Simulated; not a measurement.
# Ru3Zr3Si3, r2SCAN +U: a self-consistent calculation at fixed positions

Program: an electronic-structure code (development build), plane waves with its own PAW datasets. The cell matches entry 1527597 of the Crystallography Open Database, at 0.988 times its volume per atom.

## Input

Lengths are in Å, energies in eV and positions fractional. Keys for the starting density, mixing and convergence are left out.

```yaml
crystal:
  lattice:
    - [3.32787, 5.76404, 0.0]
    - [-3.32787, 5.76404, 0.0]
    - [0.0, 0.0, 3.656286]
  atoms:
    - { symbol: Ru, position: [0.248, 0.752, 0.0] }
    - { symbol: Ru, position: [0.752, 0.0, 0.0] }
    - { symbol: Ru, position: [0.0, 0.248, 0.0] }
    - { symbol: Zr, position: [0.58, 0.42, 0.5] }
    - { symbol: Zr, position: [0.42, 0.0, 0.5] }
    - { symbol: Zr, position: [0.0, 0.58, 0.5] }
    - { symbol: Si, position: [0.0, 0.0, 0.5] }
    - { symbol: Si, position: [0.3333, 0.3334, 0.0] }
    - { symbol: Si, position: [0.6667, 0.6666, 0.0] }
kpoints:
  mp_grid: { grid: [3, 3, 5], shift: [0.0, 0.0, 0.0] }
magnetization:
  spin_polarized: false
scf:
  occupations: { method: fermi_dirac, width: 0.055 }
  lower_state_search: "off"
hamiltonian:
  pseudopotentials: { kind: paw }
  xc: r2scan
  hubbard:
    projectors: all-electron-ortho-atomic
    sites: [{ species: Ru, l: d, u: 4.48, j: 0.67 }]
basis:
  ecutwfc: 500
```

## Result

- Free energy: -32172.7360 eV per cell, -3574.7484 eV per atom (its zero depends on the PAW datasets)
- Energy extrapolated to zero smearing: -32172.7061 eV per cell
- Valence electrons: 96
- k-points at the start of the run: 12
- Spin: not polarised

Electrons near each atom are the smooth valence density's integral over a sphere (radii in Å: Ru 1.40, Zr 1.40, Si 1.40). The spheres may overlap, only waves up to 11 Å⁻¹ are summed, and the values aren't ionic charges.

| Atom | Electrons |
|---|---|
| Ru 1 | 15.49 |
| Ru 2 | 15.49 |
| Ru 3 | 15.49 |
| Zr 4 | 10.10 |
| Zr 5 | 10.10 |
| Zr 6 | 10.10 |
| Si 7 | 4.00 |
| Si 8 | 3.90 |
| Si 9 | 3.90 |

Eigenvalues of the Hubbard occupation matrices (for one spin):

- Ru 1 4d: 0.62 0.74 0.80 0.81 0.82
- Ru 2 4d: 0.62 0.74 0.80 0.81 0.82
- Ru 3 4d: 0.62 0.74 0.80 0.81 0.82

Long-wave Fourier components of the smooth valence density, as its integral over the cell times exp(-iG·r), in electrons:

| h k l | d, Å | Re | Im |
|---|---|---|---|
| 1 0 0 | 5.764 | 6.95 | 0.00 |
| 1 1 0 | 5.764 | 6.95 | 0.00 |
| 0 1 0 | 5.764 | 6.95 | 0.00 |
| 0 0 1 | 3.656 | 14.1 | 0.00 |
| 2 1 0 | 3.328 | -14.1 | -9.12 |
| 1 -1 0 | 3.328 | -14.1 | 9.12 |
| 1 2 0 | 3.328 | -14.1 | 9.12 |
| 1 0 1 | 3.087 | 12.5 | 0.00 |
| 1 0 -1 | 3.087 | 12.5 | 0.00 |
| 1 1 1 | 3.087 | 12.5 | 0.00 |
| 1 1 -1 | 3.087 | 12.5 | 0.00 |
| 0 1 1 | 3.087 | 12.5 | 0.00 |
| 0 1 -1 | 3.087 | 12.5 | 0.00 |
| 2 0 0 | 2.882 | 2.10 | 0.00 |

This state isn't known to be the ground state.
